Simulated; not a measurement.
# Bi3W3, a composed functional: a self-consistent calculation at fixed positions

Program: an electronic-structure code (development build), plane waves with its own PAW datasets. The cell is a known structure type with other elements put in, at an estimated volume. It was generated, and needn't be a real material.

## Input

Lengths are in Å, energies in eV and positions fractional. Keys for the starting density, mixing and convergence are left out.

```yaml
crystal:
  lattice:
    - [4.22684455, 0.0, 0.0]
    - [-2.11342177, 3.66055979, 0.0]
    - [0.0, 0.0, 9.6860941]
  atoms:
    - { symbol: Bi, position: [0.33333, 0.33333, 0.0] }
    - { symbol: Bi, position: [0.66667, 0.0, 0.66667] }
    - { symbol: Bi, position: [0.0, 0.66667, 0.33333] }
    - { symbol: W, position: [0.33333, 0.33333, 0.5] }
    - { symbol: W, position: [0.66667, 0.0, 0.16667] }
    - { symbol: W, position: [0.0, 0.66667, 0.83333] }
kpoints:
  mp_grid: { grid: [5, 5, 2], shift: [0.0, 0.0, 0.0] }
magnetization:
  spin_polarized: false
scf:
  occupations: { method: fermi_dirac, width: 0.0349 }
  lower_state_search: "off"
hamiltonian:
  pseudopotentials: { kind: paw }
  xc: { exchange: r2scan, correlation: pbe }
basis:
  ecutwfc: 500
```

## Result

- Free energy: -68400.9828 eV per cell, -11400.1638 eV per atom (its zero depends on the PAW datasets)
- Energy extrapolated to zero smearing: -68400.9570 eV per cell
- Valence electrons: 87
- k-points at the start of the run: 10
- Spin: not polarised

Electrons near each atom are the smooth valence density's integral over a sphere (radii in Å: Bi 1.40, W 1.40). The spheres may overlap, only waves up to 11 Å⁻¹ are summed, and the values aren't ionic charges.

| Atom | Electrons |
|---|---|
| Bi 1 | 13.01 |
| Bi 2 | 13.01 |
| Bi 3 | 13.01 |
| W 4 | 12.15 |
| W 5 | 12.15 |
| W 6 | 12.15 |

Long-wave Fourier components of the smooth valence density, as its integral over the cell times exp(-iG·r), in electrons:

| h k l | d, Å | Re | Im |
|---|---|---|---|
| 0 1 -1 | 3.424 | -0.95 | -1.65 |
| 1 0 1 | 3.424 | -0.95 | -1.65 |
| 1 -1 -1 | 3.424 | 1.90 | 0.00 |
| 0 0 3 | 3.229 | 1.75 | 0.00 |
| 0 1 2 | 2.920 | -22.0 | -38.1 |
| 1 0 -2 | 2.920 | -22.0 | -38.1 |
| 1 -1 2 | 2.920 | 44.0 | 0.00 |
| 1 -2 0 | 2.113 | -13.8 | 23.9 |
| 1 1 0 | 2.113 | -13.8 | 23.9 |
| 2 -1 0 | 2.113 | -13.8 | -23.9 |
| 0 1 -4 | 2.020 | -12.8 | -22.1 |
| 1 0 4 | 2.020 | -12.8 | -22.1 |
| 1 -1 -4 | 2.020 | 25.5 | 0.00 |
| 0 2 1 | 1.798 | -0.51 | 0.89 |

This state isn't known to be the ground state.
